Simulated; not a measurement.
# Se, r2SCAN: a self-consistent calculation at fixed positions

Program: an electronic-structure code (development build), plane waves with its own PAW datasets. The cell is a known structure type with other elements put in, at an estimated volume. It was generated, and needn't be a real material.

## Input

Lengths are in Å, energies in eV and positions fractional. Keys for the starting density, mixing and convergence are left out.

```yaml
crystal:
  lattice:
    - [0.0, 2.367103, 2.367103]
    - [2.367103, 0.0, 2.367103]
    - [2.367103, 2.367103, 0.0]
  atoms:
    - { symbol: Se, position: [0.0, 0.0, 0.0] }
kpoints:
  mp_grid: { grid: [7, 7, 7], shift: [0.0, 0.0, 0.0] }
magnetization:
  spin_polarized: false
scf:
  occupations: { method: fermi_dirac, width: 0.0538 }
  lower_state_search: "off"
hamiltonian:
  pseudopotentials: { kind: paw }
  xc: r2scan
basis:
  ecutwfc: 500
```

## Result

- Free energy: -5476.9617 eV per cell, -5476.9617 eV per atom (its zero depends on the PAW datasets)
- Energy extrapolated to zero smearing: -5476.9525 eV per cell
- Valence electrons: 16
- k-points at the start of the run: 20
- Spin: not polarised

Electrons near each atom are the smooth valence density's integral over a sphere (radii in Å: Se 1.40). The spheres may overlap, only waves up to 11 Å⁻¹ are summed, and the values aren't ionic charges.

| Atom | Electrons |
|---|---|
| Se 1 | 14.51 |

Long-wave Fourier components of the smooth valence density, as its integral over the cell times exp(-iG·r), in electrons:

| h k l | d, Å | Re | Im |
|---|---|---|---|
| 0 0 1 | 2.733 | 10.1 | 0.00 |
| 0 1 0 | 2.733 | 10.1 | 0.00 |
| 1 0 0 | 2.733 | 10.1 | 0.00 |
| 1 1 1 | 2.733 | 10.1 | 0.00 |
| 0 1 1 | 2.367 | 9.03 | 0.00 |
| 1 0 1 | 2.367 | 9.03 | 0.00 |
| 1 1 0 | 2.367 | 9.03 | 0.00 |
| 0 1 -1 | 1.674 | 6.45 | 0.00 |
| 1 0 -1 | 1.674 | 6.45 | 0.00 |
| 1 1 2 | 1.674 | 6.45 | 0.00 |
| 1 2 1 | 1.674 | 6.45 | 0.00 |
| 1 -1 0 | 1.674 | 6.45 | 0.00 |
| 2 1 1 | 1.674 | 6.45 | 0.00 |
| 0 1 2 | 1.427 | 5.31 | 0.00 |

This state isn't known to be the ground state.
